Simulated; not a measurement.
# ErSr7F16, PBE: a self-consistent calculation at fixed positions

Program: an electronic-structure code (development build), plane waves with its own PAW datasets. The cell is a crystal's, with a point defect. It was generated, and needn't be a real material.

## Input

Lengths are in Å, energies in eV and positions fractional. Keys for the starting density, mixing and convergence are left out.

```yaml
crystal:
  lattice:
    - [0.0, 5.78060262, 5.78060262]
    - [5.78060262, 0.0, 5.78060262]
    - [5.78060262, 5.78060262, 0.0]
  atoms:
    - { symbol: Er, position: [0.0, 0.0, 0.0], spin: 3.0 }
    - { symbol: Sr, position: [0.0, 0.0, 0.5] }
    - { symbol: Sr, position: [0.0, 0.5, 0.0] }
    - { symbol: Sr, position: [0.0, 0.5, 0.5] }
    - { symbol: Sr, position: [0.5, 0.0, 0.0] }
    - { symbol: Sr, position: [0.5, 0.0, 0.5] }
    - { symbol: Sr, position: [0.5, 0.5, 0.0] }
    - { symbol: Sr, position: [0.5, 0.5, 0.5] }
    - { symbol: F, position: [0.125, 0.125, 0.125] }
    - { symbol: F, position: [0.125, 0.125, 0.625] }
    - { symbol: F, position: [0.125, 0.625, 0.125] }
    - { symbol: F, position: [0.125, 0.625, 0.625] }
    - { symbol: F, position: [0.625, 0.125, 0.125] }
    - { symbol: F, position: [0.625, 0.125, 0.625] }
    - { symbol: F, position: [0.625, 0.625, 0.125] }
    - { symbol: F, position: [0.625, 0.625, 0.625] }
    - { symbol: F, position: [0.375, 0.375, 0.375] }
    - { symbol: F, position: [0.375, 0.375, 0.875] }
    - { symbol: F, position: [0.375, 0.875, 0.375] }
    - { symbol: F, position: [0.375, 0.875, 0.875] }
    - { symbol: F, position: [0.875, 0.375, 0.375] }
    - { symbol: F, position: [0.875, 0.375, 0.875] }
    - { symbol: F, position: [0.875, 0.875, 0.375] }
    - { symbol: F, position: [0.875, 0.875, 0.875] }
kpoints:
  mp_grid: { grid: [3, 3, 3], shift: [0.0, 0.0, 0.0] }
magnetization:
  spin_polarized: true
scf:
  occupations: { method: fermi_dirac }
hamiltonian:
  pseudopotentials: { kind: paw }
  xc: pbe
basis:
  ecutwfc: 420
total_charge: 1
```

## Result

- Free energy: -49887.3069 eV per cell, -2078.6378 eV per atom (its zero depends on the PAW datasets)
- Energy extrapolated to zero smearing: -49887.2851 eV per cell
- Valence electrons: 203
- k-points at the start of the run: 14 (the crystal's symmetry wasn't imposed)
- Spin: collinear

Electrons near each atom are the smooth valence density's integral over a sphere (radii in Å: Er 1.40, Sr 1.40, F 0.96). The spheres may overlap, only waves up to 11 Å⁻¹ are summed, and the values aren't ionic charges. The spin moments are the program's own, from other spheres that don't overlap.

| Atom | Electrons | Spin moment, μB |
|---|---|---|
| Er 1 | 19.47 | 2.88 |
| Sr 2 | 8.05 | 0.00 |
| Sr 3 | 8.05 | 0.00 |
| Sr 4 | 8.05 | 0.00 |
| Sr 5 | 8.05 | 0.00 |
| Sr 6 | 8.05 | 0.00 |
| Sr 7 | 8.05 | 0.00 |
| Sr 8 | 8.06 | 0.00 |
| F 9 | 6.71 | 0.01 |
| F 10 | 6.71 | 0.01 |
| F 11 | 6.71 | 0.01 |
| F 12 | 6.72 | 0.00 |
| F 13 | 6.71 | 0.01 |
| F 14 | 6.72 | 0.00 |
| F 15 | 6.72 | 0.00 |
| F 16 | 6.72 | 0.00 |
| F 17 | 6.72 | 0.00 |
| F 18 | 6.72 | 0.00 |
| F 19 | 6.72 | 0.00 |
| F 20 | 6.71 | 0.01 |
| F 21 | 6.72 | 0.00 |
| F 22 | 6.71 | 0.01 |
| F 23 | 6.71 | 0.01 |
| F 24 | 6.71 | 0.01 |

Long-wave Fourier components of the smooth valence density, as its integral over the cell times exp(-iG·r), in electrons:

| h k l | d, Å | Re | Im |
|---|---|---|---|
| 0 1 0 | 6.675 | 11.2 | 0.00 |
| 1 0 0 | 6.675 | 11.2 | 0.00 |
| 1 1 1 | 6.675 | 11.2 | 0.00 |
| 0 0 1 | 6.675 | 11.2 | 0.00 |
| 0 1 1 | 5.781 | 11.1 | 0.00 |
| 1 0 1 | 5.781 | 11.1 | 0.00 |
| 1 1 0 | 5.781 | 11.1 | 0.00 |
| 1 1 2 | 4.088 | 10.5 | 0.00 |
| 1 2 1 | 4.088 | 10.5 | 0.00 |
| 1 -1 0 | 4.088 | 10.5 | 0.00 |
| 2 1 1 | 4.088 | 10.5 | 0.00 |
| 0 1 -1 | 4.088 | 10.5 | 0.00 |
| 1 0 -1 | 4.088 | 10.5 | 0.00 |
| 0 1 2 | 3.486 | 10.2 | 0.00 |

This state isn't known to be the ground state. An open f shell has many self-consistent states, and a run often ends in a higher one.
